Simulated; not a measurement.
# Ga4La2Yb4, a composed functional: a self-consistent calculation at fixed positions

Program: an electronic-structure code (development build), plane waves with its own PAW datasets. The cell is disordered. It was generated, and needn't be a real material.

## Input

Lengths are in Å, energies in eV and positions fractional. Keys for the starting density, mixing and convergence are left out.

```yaml
crystal:
  lattice:
    - [6.578737, -0.812073, -0.01682]
    - [0.251743, 7.209996, 0.533239]
    - [1.18175, 0.163553, 5.912286]
  atoms:
    - { symbol: Ga, position: [0.043714, 0.553027, 0.742854] }
    - { symbol: Ga, position: [0.730425, 0.406122, 0.630778] }
    - { symbol: Ga, position: [0.434523, 0.156007, 0.741813] }
    - { symbol: Ga, position: [0.412076, 0.471995, 0.476737] }
    - { symbol: La, position: [0.06881, 0.230566, 0.351241] }
    - { symbol: La, position: [0.588538, 0.159096, 0.200869] }
    - { symbol: Yb, position: [0.40162, 0.530476, 0.945305] }
    - { symbol: Yb, position: [0.007266, 0.00755, 0.887869] }
    - { symbol: Yb, position: [0.803361, 0.606446, 0.178469] }
    - { symbol: Yb, position: [0.216665, 0.793457, 0.326709] }
kpoints:
  mp_grid: { grid: [3, 3, 3], shift: [0.0, 0.5, 0.0] }
magnetization:
  spin_polarized: false
scf:
  occupations: { method: fermi_dirac, width: 0.0123 }
  lower_state_search: "off"
hamiltonian:
  pseudopotentials: { kind: paw }
  xc: { exchange: { rpw86: 0.41, rpbe: 0.59 }, correlation: pbe }
basis:
  ecutwfc: 420
```

## Result

- Free energy: -83075.2812 eV per cell, -8307.5281 eV per atom (its zero depends on the PAW datasets)
- Energy extrapolated to zero smearing: -83075.2795 eV per cell
- Valence electrons: 170
- k-points at the start of the run: 14
- Spin: not polarised

Electrons near each atom are the smooth valence density's integral over a sphere (radii in Å: Ga 1.40, La 1.40, Yb 1.40). The spheres may overlap, only waves up to 11 Å⁻¹ are summed, and the values aren't ionic charges.

| Atom | Electrons |
|---|---|
| Ga 1 | 12.06 |
| Ga 2 | 12.28 |
| Ga 3 | 12.04 |
| Ga 4 | 12.27 |
| La 5 | 8.34 |
| La 6 | 8.32 |
| Yb 7 | 22.12 |
| Yb 8 | 22.05 |
| Yb 9 | 22.13 |
| Yb 10 | 22.10 |

Long-wave Fourier components of the smooth valence density, as its integral over the cell times exp(-iG·r), in electrons:

| h k l | d, Å | Re | Im |
|---|---|---|---|
| 0 1 0 | 7.149 | -31.7 | 6.74 |
| 1 0 0 | 6.470 | 5.10 | -15.8 |
| 0 0 1 | 5.876 | 12.6 | -1.31 |
| 1 -1 0 | 5.085 | 12.6 | -28.6 |
| 1 0 1 | 4.860 | 9.44 | 6.44 |
| 0 1 1 | 4.848 | 31.4 | 10.1 |
| 1 1 0 | 4.554 | 35.7 | 5.93 |
| 0 1 -1 | 4.284 | -20.9 | 5.36 |
| 1 1 1 | 4.059 | -11.0 | 9.11 |
| 1 -1 1 | 3.981 | 19.1 | 19.7 |
| 1 0 -1 | 3.973 | 2.23 | 7.20 |
| 1 -1 -1 | 3.722 | 35.5 | -2.38 |
| 0 2 0 | 3.575 | 33.5 | -25.2 |
| 1 -2 0 | 3.286 | -7.81 | 6.22 |

This state isn't known to be the ground state.
